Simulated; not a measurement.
# TbBPd3, PBE: a self-consistent calculation at fixed positions

Program: an electronic-structure code (development build), plane waves with its own PAW datasets. The cell matches entry 1511299 of the Crystallography Open Database, at 0.981 times its volume per atom.

## Input

Lengths are in Å, energies in eV and positions fractional. Keys for the starting density, mixing and convergence are left out.

```yaml
crystal:
  lattice:
    - [4.11116763, 0.0, 0.0]
    - [0.0, 4.11116763, 0.0]
    - [0.0, 0.0, 4.11116763]
  atoms:
    - { symbol: Tb, position: [0.0, 0.0, 0.0] }
    - { symbol: B, position: [0.5, 0.5, 0.5] }
    - { symbol: Pd, position: [0.0, 0.5, 0.5] }
    - { symbol: Pd, position: [0.5, 0.0, 0.5] }
    - { symbol: Pd, position: [0.5, 0.5, 0.0] }
kpoints:
  mp_grid: { grid: [5, 5, 5], shift: [0.0, 0.0, 0.0] }
magnetization:
  spin_polarized: true
scf:
  occupations: { method: fermi_dirac, width: 0.0171 }
hamiltonian:
  pseudopotentials: { kind: paw }
  xc: pbe
basis:
  ecutwfc: 420
```

## Result

- Free energy: -31020.1887 eV per cell, -6204.0377 eV per atom (its zero depends on the PAW datasets)
- Energy extrapolated to zero smearing: -31020.1855 eV per cell
- Valence electrons: 76
- k-points at the start of the run: 63 (the crystal's symmetry wasn't imposed)
- Spin: collinear
- Total spin moment of the cell: about 6.0 μB

Electrons near each atom are the smooth valence density's integral over a sphere (radii in Å: Tb 1.40, B 1.15, Pd 1.40). The spheres may overlap, only waves up to 11 Å⁻¹ are summed, and the values aren't ionic charges. The spin moments are the program's own, from other spheres that don't overlap.

| Atom | Electrons | Spin moment, μB |
|---|---|---|
| Tb 1 | 16.94 | 5.79 |
| B 2 | 3.54 | 0.02 |
| Pd 3 | 17.76 | 0.02 |
| Pd 4 | 17.76 | 0.03 |
| Pd 5 | 17.76 | 0.02 |

Long-wave Fourier components of the smooth valence density, as its integral over the cell times exp(-iG·r), in electrons:

| h k l | d, Å | Re | Im |
|---|---|---|---|
| 0 0 1 | 4.111 | -1.98 | 0.00 |
| 0 1 0 | 4.111 | -1.98 | 0.00 |
| 1 0 0 | 4.111 | -1.98 | 0.00 |
| 0 1 1 | 2.907 | 1.19 | 0.00 |
| 0 1 -1 | 2.907 | 1.19 | 0.00 |
| 1 0 1 | 2.907 | 1.18 | 0.00 |
| 1 0 -1 | 2.907 | 1.18 | 0.00 |
| 1 1 0 | 2.907 | 1.19 | 0.00 |
| 1 -1 0 | 2.907 | 1.19 | 0.00 |
| 1 1 1 | 2.374 | 36.3 | 0.00 |
| 1 1 -1 | 2.374 | 36.3 | 0.00 |
| 1 -1 1 | 2.374 | 36.3 | 0.00 |
| 1 -1 -1 | 2.374 | 36.3 | 0.00 |
| 0 0 2 | 2.056 | 31.5 | 0.00 |

This state isn't known to be the ground state. An open f shell has many self-consistent states, and a run often ends in a higher one.
